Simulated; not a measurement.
# Ge6P6, r2SCAN: a self-consistent calculation at fixed positions

Program: an electronic-structure code (development build), plane waves with its own PAW datasets. The cell is a crystal's, with a point defect. It was generated, and needn't be a real material. It carries a charge of -1 e.

## Input

Lengths are in Å, energies in eV and positions fractional. Keys for the starting density, mixing and convergence are left out.

```yaml
crystal:
  lattice:
    - [0.010311, 3.704871, -0.015501]
    - [7.756386, -1.830878, 0.031903]
    - [1.801997, 0.043555, -9.243268]
  atoms:
    - { symbol: Ge, position: [0.029651, 0.092978, 0.910757] }
    - { symbol: Ge, position: [0.929513, 0.914083, 0.095701] }
    - { symbol: Ge, position: [0.767946, 0.257582, 0.586155] }
    - { symbol: P, position: [0.437358, 0.74148, 0.405712] }
    - { symbol: Ge, position: [0.697112, 0.509747, 0.709767] }
    - { symbol: Ge, position: [0.214432, 0.47969, 0.291486] }
    - { symbol: P, position: [0.609611, 0.338248, 0.293573] }
    - { symbol: P, position: [0.214406, 0.683361, 0.709919] }
    - { symbol: P, position: [0.669541, 0.325184, 0.917188] }
    - { symbol: Ge, position: [0.375196, 0.709936, 0.050254] }
    - { symbol: P, position: [0.011753, 0.055845, 0.659752] }
    - { symbol: P, position: [0.963117, 0.948582, 0.332563] }
kpoints:
  mp_grid: { grid: [5, 3, 2], shift: [0.5, 0.5, 0.0] }
magnetization:
  spin_polarized: false
scf:
  occupations: { method: fermi_dirac }
  lower_state_search: "off"
hamiltonian:
  pseudopotentials: { kind: paw }
  xc: r2scan
total_charge: -1
basis:
  ecutwfc: 500
```

## Result

- Free energy: -30357.4578 eV per cell, -2529.7882 eV per atom (its zero depends on the PAW datasets)
- Energy extrapolated to zero smearing: -30357.3924 eV per cell
- Valence electrons: 115
- k-points at the start of the run: 16
- Spin: not polarised

Electrons near each atom are the smooth valence density's integral over a sphere (radii in Å: Ge 1.40, P 1.39). The spheres may overlap, only waves up to 11 Å⁻¹ are summed, and the values aren't ionic charges.

| Atom | Electrons |
|---|---|
| Ge 1 | 13.35 |
| Ge 2 | 13.66 |
| Ge 3 | 13.14 |
| P 4 | 4.39 |
| Ge 5 | 13.45 |
| Ge 6 | 13.44 |
| P 7 | 4.76 |
| P 8 | 4.54 |
| P 9 | 4.52 |
| Ge 10 | 12.88 |
| P 11 | 4.69 |
| P 12 | 4.42 |

Long-wave Fourier components of the smooth valence density, as the integral over the cell of the density times exp(-iG·r), in electrons:

| h k l | d, Å | Re | Im |
|---|---|---|---|
| 0 0 1 | 9.249 | 10.0 | 1.98 |
| 0 1 0 | 7.623 | -5.83 | -1.13 |
| 0 1 1 | 6.515 | 32.3 | 15.5 |
| 0 1 -1 | 5.404 | 2.67 | 16.0 |
| 0 0 2 | 4.624 | -1.76 | -11.8 |
| 0 1 2 | 4.332 | 33.1 | 2.80 |
| 0 2 0 | 3.811 | 7.30 | -1.01 |
| 0 2 1 | 3.784 | 20.1 | -7.60 |
| 0 1 -2 | 3.660 | 13.8 | 3.09 |
| 1 0 0 | 3.603 | 12.5 | 6.04 |
| 1 -1 0 | 3.597 | 7.23 | 12.3 |
| 1 0 1 | 3.419 | -13.1 | -10.8 |
| 1 -1 -1 | 3.394 | -0.10 | 8.92 |
| 1 -1 1 | 3.312 | 34.8 | 5.41 |

This state isn't known to be the ground state.
